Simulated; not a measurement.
# Zr4Ru8, a composed functional: a self-consistent calculation at fixed positions

Program: an electronic-structure code (development build), plane waves with its own PAW datasets. The cell matches entry 1539261 of the Crystallography Open Database, at 1.039 times its volume per atom.

## Input

Lengths are in Å, energies in eV and positions fractional. Keys for the starting density, mixing and convergence are left out.

```yaml
crystal:
  lattice:
    - [5.20642507, 0.0, 0.0]
    - [-2.60321254, 4.50889982, 0.0]
    - [0.0, 0.0, 8.6172867]
  atoms:
    - { symbol: Zr, position: [0.3333, 0.6667, 0.058] }
    - { symbol: Zr, position: [0.6666, 0.3333, 0.558] }
    - { symbol: Zr, position: [0.3333, 0.6667, 0.442] }
    - { symbol: Zr, position: [0.6667, 0.3334, 0.942] }
    - { symbol: Ru, position: [0.833, 0.666, 0.25] }
    - { symbol: Ru, position: [0.167, 0.833, 0.75] }
    - { symbol: Ru, position: [0.334, 0.167, 0.25] }
    - { symbol: Ru, position: [0.167, 0.334, 0.75] }
    - { symbol: Ru, position: [0.833, 0.167, 0.25] }
    - { symbol: Ru, position: [0.666, 0.833, 0.75] }
    - { symbol: Ru, position: [0.0, 0.0, 0.0] }
    - { symbol: Ru, position: [0.0, 0.0, 0.5] }
kpoints:
  mp_grid: { grid: [4, 4, 2], shift: [0.0, 0.0, 0.0] }
magnetization:
  spin_polarized: false
scf:
  occupations: { method: fermi_dirac, width: 0.045 }
  lower_state_search: "off"
hamiltonian:
  pseudopotentials: { kind: paw }
  xc: { exchange: r2scan, correlation: pbesol }
basis:
  ecutwfc: 500
```

## Result

- Free energy: -63998.1571 eV per cell, -5333.1798 eV per atom (its zero depends on the PAW datasets)
- Energy extrapolated to zero smearing: -63998.0994 eV per cell
- Valence electrons: 176
- k-points at the start of the run: 14
- Spin: not polarised

Electrons near each atom are the smooth valence density's integral over a sphere (radii in Å: Zr 1.40, Ru 1.40). The spheres may overlap, only waves up to 11 Å⁻¹ are summed, and the values aren't ionic charges.

| Atom | Electrons |
|---|---|
| Zr 1 | 9.95 |
| Zr 2 | 9.95 |
| Zr 3 | 9.95 |
| Zr 4 | 9.95 |
| Ru 5 | 15.36 |
| Ru 6 | 15.36 |
| Ru 7 | 15.36 |
| Ru 8 | 15.36 |
| Ru 9 | 15.36 |
| Ru 10 | 15.36 |
| Ru 11 | 15.35 |
| Ru 12 | 15.35 |

Long-wave Fourier components of the smooth valence density, as its integral over the cell times exp(-iG·r), in electrons:

| h k l | d, Å | Re | Im |
|---|---|---|---|
| 0 1 0 | 4.509 | 20.9 | 0.00 |
| 1 0 0 | 4.509 | 20.9 | 0.00 |
| 1 -1 0 | 4.509 | 20.8 | -0.01 |
| 0 0 2 | 4.309 | -25.1 | 0.00 |
| 0 1 1 | 3.995 | -11.1 | 0.00 |
| 0 1 -1 | 3.995 | 11.1 | 0.00 |
| 1 0 1 | 3.995 | 11.1 | 0.00 |
| 1 0 -1 | 3.995 | -11.1 | 0.00 |
| 1 -1 1 | 3.995 | -11.1 | 0.00 |
| 1 -1 -1 | 3.995 | 11.1 | 0.00 |
| 0 1 2 | 3.115 | 1.10 | 0.00 |
| 0 1 -2 | 3.115 | 1.10 | 0.00 |
| 1 0 2 | 3.115 | 1.10 | 0.00 |
| 1 0 -2 | 3.115 | 1.10 | 0.00 |

This state isn't known to be the ground state.
